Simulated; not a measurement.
# Sn2B2O6, a composed functional: a self-consistent calculation at fixed positions

Program: an electronic-structure code (development build), plane waves with its own PAW datasets. The cell is a known structure type with other elements put in, then strained and with its atoms displaced. It was generated, and needn't be a real material.

## Input

Lengths are in Å, energies in eV and positions fractional. Keys for the starting density, mixing and convergence are left out.

```yaml
crystal:
  lattice:
    - [4.632564, 0.047651, 0.121698]
    - [-2.275015, 4.159631, 0.087012]
    - [-2.177615, 1.545903, 5.009487]
  atoms:
    - { symbol: Sn, position: [0.018435, 0.982781, 0.98598] }
    - { symbol: Sn, position: [0.460994, 0.488344, 0.485261] }
    - { symbol: B, position: [0.267644, 0.750573, 0.762287] }
    - { symbol: B, position: [0.779144, 0.270934, 0.243694] }
    - { symbol: O, position: [0.967598, 0.754779, 0.761131] }
    - { symbol: O, position: [0.242054, 0.437452, 0.745942] }
    - { symbol: O, position: [0.559643, 0.065805, 0.730109] }
    - { symbol: O, position: [0.033427, 0.221037, 0.26979] }
    - { symbol: O, position: [0.709232, 0.522995, 0.271837] }
    - { symbol: O, position: [0.433598, 0.906074, 0.259062] }
kpoints:
  mp_grid: { grid: [5, 5, 4], shift: [0.0, 0.0, 0.0] }
magnetization:
  spin_polarized: false
scf:
  occupations: { method: fermi_dirac, width: 0.075 }
  lower_state_search: "off"
hamiltonian:
  pseudopotentials: { kind: paw }
  xc: { exchange: slater, correlation: pbe }
basis:
  ecutwfc: 420
```

## Result

- Free energy: -15221.1882 eV per cell, -1522.1188 eV per atom (its zero depends on the PAW datasets)
- Energy extrapolated to zero smearing: -15221.1688 eV per cell
- Valence electrons: 70
- k-points at the start of the run: 51
- Spin: not polarised

Electrons near each atom are the smooth valence density's integral over a sphere (radii in Å: Sn 1.40, B 1.15, O 0.95). The spheres may overlap, only waves up to 11 Å⁻¹ are summed, and the values aren't ionic charges.

| Atom | Electrons |
|---|---|
| Sn 1 | 12.99 |
| Sn 2 | 13.39 |
| B 3 | 4.57 |
| B 4 | 4.74 |
| O 5 | 5.88 |
| O 6 | 5.88 |
| O 7 | 5.79 |
| O 8 | 5.95 |
| O 9 | 5.87 |
| O 10 | 5.79 |

Long-wave Fourier components of the smooth valence density, as its integral over the cell times exp(-iG·r), in electrons:

| h k l | d, Å | Re | Im |
|---|---|---|---|
| 0 0 1 | 5.007 | -1.84 | -0.05 |
| 1 0 0 | 4.016 | -0.03 | -3.90 |
| 0 1 0 | 3.953 | 0.12 | 0.05 |
| 1 -1 -1 | 3.872 | -1.24 | -3.09 |
| 0 1 1 | 3.762 | 13.0 | 4.60 |
| 1 -1 0 | 3.558 | 11.9 | 0.25 |
| 1 0 -1 | 3.472 | 11.9 | -1.90 |
| 1 0 1 | 2.877 | 21.3 | 2.89 |
| 1 -1 -2 | 2.730 | 18.1 | -4.94 |
| 0 1 -1 | 2.700 | 18.6 | 0.83 |
| 0 1 2 | 2.523 | -0.68 | -0.87 |
| 0 0 2 | 2.503 | -10.9 | 4.34 |
| 1 -1 1 | 2.418 | 1.41 | -3.72 |
| 1 1 0 | 2.404 | 7.76 | 0.77 |

This state isn't known to be the ground state.
